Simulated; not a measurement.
# NbO6TbBa2, LDA +U: a self-consistent calculation at fixed positions

Program: an electronic-structure code (development build), plane waves with its own PAW datasets. The cell is a known structure type with other elements put in, at an estimated volume. It was generated, and needn't be a real material.

## Input

Lengths are in Å, energies in eV and positions fractional. Keys for the starting density, mixing and convergence are left out.

```yaml
crystal:
  lattice:
    - [0.0, 6.004708, 0.0]
    - [6.004708, 0.0, 0.0]
    - [3.002354, 3.002354, -4.264366]
  atoms:
    - { symbol: Nb, position: [0.5, 0.5, 0.0], spin: 1.0 }
    - { symbol: O, position: [0.269, 0.269, 0.462] }
    - { symbol: O, position: [0.731, 0.731, 0.538] }
    - { symbol: Tb, position: [0.0, 0.0, 0.0], spin: 6.0 }
    - { symbol: O, position: [0.3, 0.242, 0.0] }
    - { symbol: O, position: [0.242, 0.7, 0.0] }
    - { symbol: O, position: [0.7, 0.758, 0.0] }
    - { symbol: O, position: [0.758, 0.3, 0.0] }
    - { symbol: Ba, position: [0.75, 0.25, 0.5] }
    - { symbol: Ba, position: [0.25, 0.75, 0.5] }
kpoints:
  mp_grid: { grid: [4, 4, 4], shift: [0.0, 0.0, 0.0] }
magnetization:
  spin_polarized: true
scf:
  occupations: { method: fermi_dirac }
hamiltonian:
  pseudopotentials: { kind: paw }
  xc: lda
  hubbard:
    projectors: all-electron-ortho-atomic
    sites:
      - { species: Nb, l: d, u_eff: 1.64 }
      - { species: Tb, l: f, u_eff: 4.73 }
      - { species: O, l: p, u_eff: 0.0 }
    v: [{ species: [Nb, O], l: [d, p], v: 0.31, r_cut: 2.352 }]
basis:
  ecutwfc: 420
```

## Result

- Free energy: -29081.8410 eV per cell, -2908.1841 eV per atom (its zero depends on the PAW datasets)
- Energy extrapolated to zero smearing: -29081.8410 eV per cell
- Valence electrons: 88
- k-points at the start of the run: 36 (the crystal's symmetry wasn't imposed)
- Spin: collinear
- Total spin moment of the cell: about 6.0 μB

Electrons near each atom are the smooth valence density's integral over a sphere (radii in Å: Nb 1.40, O 0.95, Tb 1.40, Ba 1.40). The spheres may overlap, only waves up to 11 Å⁻¹ are summed, and the values aren't ionic charges. The spin moments are the program's own, from other spheres that don't overlap.

| Atom | Electrons | Spin moment, μB |
|---|---|---|
| Nb 1 | 12.28 | 0.00 |
| O 2 | 5.69 | 0.00 |
| O 3 | 5.69 | 0.00 |
| Tb 4 | 16.88 | 5.88 |
| O 5 | 5.69 | 0.00 |
| O 6 | 5.69 | 0.00 |
| O 7 | 5.69 | 0.00 |
| O 8 | 5.69 | 0.00 |
| Ba 9 | 7.35 | 0.00 |
| Ba 10 | 7.35 | 0.00 |

Long-wave Fourier components of the smooth valence density, as its integral over the cell times exp(-iG·r), in electrons:

| h k l | d, Å | Re | Im |
|---|---|---|---|
| 0 1 0 | 4.910 | 1.34 | 0.00 |
| 0 1 1 | 4.910 | 1.34 | 0.00 |
| 1 0 0 | 4.910 | 1.34 | 0.00 |
| 1 0 1 | 4.910 | 1.34 | 0.00 |
| 0 0 1 | 4.264 | 22.9 | 0.00 |
| 1 1 1 | 4.246 | 22.3 | 0.00 |
| 1 -1 0 | 4.246 | 22.3 | 0.00 |
| 1 1 0 | 3.009 | 15.9 | 0.00 |
| 1 1 2 | 3.009 | 15.9 | 0.00 |
| 1 -1 1 | 3.009 | 15.9 | 0.00 |
| 1 -1 -1 | 3.009 | 15.9 | 0.00 |
| 0 2 1 | 3.002 | 17.7 | 0.00 |
| 2 0 1 | 3.002 | 17.7 | 0.00 |
| 0 1 2 | 2.570 | 5.35 | 0.00 |

This state isn't known to be the ground state. An open f shell has many self-consistent states, and a run often ends in a higher one.
